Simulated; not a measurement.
# O, r2SCAN: a self-consistent calculation at fixed positions

Program: an electronic-structure code (development build), plane waves with its own PAW datasets. The system is an isolated atom, molecule or cluster in a periodic box.

## Input

Lengths are in Å, energies in eV and positions fractional. Keys for the starting density, mixing and convergence are left out.

```yaml
crystal:
  lattice:
    - [9.966278, 0.0, 0.0]
    - [0.0, 9.966278, 0.0]
    - [0.0, 0.0, 9.966278]
  atoms:
    - { symbol: O, position: [0.5, 0.5, 0.5], spin: 2.0 }
kpoints:
  mp_grid: { grid: [1, 1, 1], shift: [0.0, 0.0, 0.0] }
magnetization:
  spin_polarized: true
scf:
  occupations: { method: fermi_dirac }
hamiltonian:
  pseudopotentials: { kind: paw }
  xc: r2scan
basis:
  ecutwfc: 500
```

## Result

- Free energy: -563.1424 eV per cell, -563.1424 eV per atom (its zero depends on the PAW datasets)
- Energy extrapolated to zero smearing: -563.1424 eV per cell
- Valence electrons: 6
- k-points at the start of the run: 1 (the crystal's symmetry wasn't imposed)
- Spin: collinear
- Total spin moment of the cell: about 2.0 μB

Electrons near each atom are the smooth valence density's integral over a sphere (radii in Å: O 0.95). The spheres may overlap, only waves up to 11 Å⁻¹ are summed, and the values aren't ionic charges. The spin moments are the program's own, from other spheres that don't overlap.

| Atom | Electrons | Spin moment, μB |
|---|---|---|
| O 1 | 5.04 | 2.00 |

Long-wave Fourier components of the smooth valence density, as its integral over the cell times exp(-iG·r), in electrons:

| h k l | d, Å | Re | Im |
|---|---|---|---|
| 0 0 1 | 9.966 | -5.81 | 0.00 |
| 0 1 0 | 9.966 | -5.79 | 0.00 |
| 1 0 0 | 9.966 | -5.79 | 0.00 |
| 0 1 1 | 7.047 | 5.61 | 0.00 |
| 0 1 -1 | 7.047 | 5.61 | 0.00 |
| 1 0 1 | 7.047 | 5.61 | 0.00 |
| 1 0 -1 | 7.047 | 5.61 | 0.00 |
| 1 1 0 | 7.047 | 5.63 | 0.00 |
| 1 -1 0 | 7.047 | 5.53 | 0.00 |
| 1 1 1 | 5.754 | -5.46 | 0.00 |
| 1 1 -1 | 5.754 | -5.46 | 0.00 |
| 1 -1 1 | 5.754 | -5.37 | 0.00 |
| 1 -1 -1 | 5.754 | -5.37 | 0.00 |
| 0 0 2 | 4.983 | 5.30 | 0.00 |

This state isn't known to be the ground state.
